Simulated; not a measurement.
# Li3BeBi2, a composed functional: a self-consistent calculation at fixed positions

Program: an electronic-structure code (development build), plane waves with its own PAW datasets. The cell is a known structure type with other elements put in, at an estimated volume. It was generated, and needn't be a real material.

## Input

Lengths are in Å, energies in eV and positions fractional. Keys for the starting density, mixing and convergence are left out.

```yaml
crystal:
  lattice:
    - [4.298331, 0.0, 0.0]
    - [-2.149165, 3.722465, 0.0]
    - [0.0, 0.0, 6.819557]
  atoms:
    - { symbol: Li, position: [0.3333, 0.6667, 0.643] }
    - { symbol: Li, position: [0.6667, 0.3333, 0.357] }
    - { symbol: Li, position: [0.0, 0.0, 0.5] }
    - { symbol: Be, position: [0.0, 0.0, 0.0] }
    - { symbol: Bi, position: [0.3333, 0.6667, 0.24612] }
    - { symbol: Bi, position: [0.6667, 0.3333, 0.75388] }
kpoints:
  mp_grid: { grid: [3, 3, 2], shift: [0, 0, 0] }
magnetization:
  spin_polarized: false
scf:
  occupations: { method: fermi_dirac }
hamiltonian:
  pseudopotentials: { kind: paw }
  xc: { preset: r2scan0, exx: 0.212 }
basis:
  ecutwfc: 500
```

## Result

The hybrid ran on the mesh above. Its free energy and density were then corrected to a 5×5×3 mesh, by adding the change that an r2SCAN run showed between the two meshes.

- Free energy: -25526.4728 eV per cell, -4254.4121 eV per atom (its zero depends on the PAW datasets)
- Valence electrons: 41
- k-points at the start of the run: 8
- Spin: not polarised

Electrons near each atom are the smooth valence density's integral over a sphere (radii in Å: Li 1.40, Be 1.31, Bi 1.40). The spheres may overlap, only waves up to 11 Å⁻¹ are summed, and the values aren't ionic charges.

| Atom | Electrons |
|---|---|
| Li 1 | 3.10 |
| Li 2 | 3.10 |
| Li 3 | 2.73 |
| Be 4 | 1.14 |
| Bi 5 | 13.02 |
| Bi 6 | 13.02 |

Long-wave Fourier components of the smooth valence density, as its integral over the cell times exp(-iG·r), in electrons:

| h k l | d, Å | Re | Im |
|---|---|---|---|
| 0 0 1 | 6.820 | -3.76 | 0.00 |
| 0 1 0 | 3.723 | -9.03 | 0.00 |
| 1 0 0 | 3.723 | -9.03 | 0.00 |
| 1 -1 0 | 3.723 | -9.06 | 0.00 |
| 0 0 2 | 3.410 | -16.3 | 0.00 |
| 0 1 1 | 3.267 | 12.0 | 0.00 |
| 0 1 -1 | 3.267 | -12.7 | 0.00 |
| 1 0 1 | 3.267 | -12.7 | 0.00 |
| 1 0 -1 | 3.267 | 12.0 | 0.00 |
| 1 -1 1 | 3.267 | 12.0 | 0.00 |
| 1 -1 -1 | 3.267 | -12.8 | 0.00 |
| 0 1 2 | 2.514 | 11.7 | 0.00 |
| 0 1 -2 | 2.514 | 5.05 | 0.00 |
| 1 0 2 | 2.514 | 5.05 | 0.00 |

This state isn't known to be the ground state.
